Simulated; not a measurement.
# F6PdK2, r2SCAN: a self-consistent calculation at fixed positions

Program: an electronic-structure code (development build), plane waves with its own PAW datasets. The cell is a known structure type with other elements put in, at an estimated volume. It was generated, and needn't be a real material.

## Input

Lengths are in Å, energies in eV and positions fractional. Keys for the starting density, mixing and convergence are left out.

```yaml
crystal:
  lattice:
    - [0.0, 4.298429, 4.298429]
    - [4.298429, 0.0, 4.298429]
    - [4.298429, 4.298429, 0.0]
  atoms:
    - { symbol: F, position: [0.79, 0.21, 0.21] }
    - { symbol: F, position: [0.21, 0.79, 0.21] }
    - { symbol: F, position: [0.21, 0.79, 0.79] }
    - { symbol: F, position: [0.79, 0.21, 0.79] }
    - { symbol: F, position: [0.21, 0.21, 0.79] }
    - { symbol: F, position: [0.79, 0.79, 0.21] }
    - { symbol: Pd, position: [0.0, 0.0, 0.0] }
    - { symbol: K, position: [0.25, 0.25, 0.25] }
    - { symbol: K, position: [0.75, 0.75, 0.75] }
kpoints:
  mp_grid: { grid: [4, 4, 4], shift: [0.0, 0.0, 0.0] }
magnetization:
  spin_polarized: false
scf:
  occupations: { method: cold, width: 0.175 }
  lower_state_search: "off"
hamiltonian:
  pseudopotentials: { kind: paw }
  xc: r2scan
basis:
  ecutwfc: 500
```

## Result

- Free energy: -14931.5899 eV per cell, -1659.0655 eV per atom (its zero depends on the PAW datasets)
- Energy extrapolated to zero smearing: -14931.5899 eV per cell
- Valence electrons: 78
- k-points at the start of the run: 8
- Spin: not polarised

Electrons near each atom are the smooth valence density's integral over a sphere (radii in Å: F 0.96, Pd 1.40, K 1.40). The spheres may overlap, only waves up to 11 Å⁻¹ are summed, and the values aren't ionic charges.

| Atom | Electrons |
|---|---|
| F 1 | 6.79 |
| F 2 | 6.79 |
| F 3 | 6.79 |
| F 4 | 6.79 |
| F 5 | 6.79 |
| F 6 | 6.79 |
| Pd 7 | 19.52 |
| K 8 | 7.78 |
| K 9 | 7.78 |

Long-wave Fourier components of the smooth valence density, as the integral over the cell of the density times exp(-iG·r), in electrons:

| h k l | d, Å | Re | Im |
|---|---|---|---|
| 0 0 1 | 4.963 | 24.4 | 0.00 |
| 0 1 0 | 4.963 | 24.4 | 0.00 |
| 1 0 0 | 4.963 | 24.4 | 0.00 |
| 1 1 1 | 4.963 | 24.4 | 0.00 |
| 0 1 1 | 4.298 | 15.2 | 0.00 |
| 1 0 1 | 4.298 | 15.2 | 0.00 |
| 1 1 0 | 4.298 | 15.2 | 0.00 |
| 0 1 -1 | 3.039 | 13.3 | 0.00 |
| 1 0 -1 | 3.039 | 13.3 | 0.00 |
| 1 1 2 | 3.039 | 13.3 | 0.00 |
| 1 -1 0 | 3.039 | 13.3 | 0.00 |
| 1 2 1 | 3.039 | 13.3 | 0.00 |
| 2 1 1 | 3.039 | 13.3 | 0.00 |
| 0 1 2 | 2.592 | 8.10 | 0.00 |

This state isn't known to be the ground state.
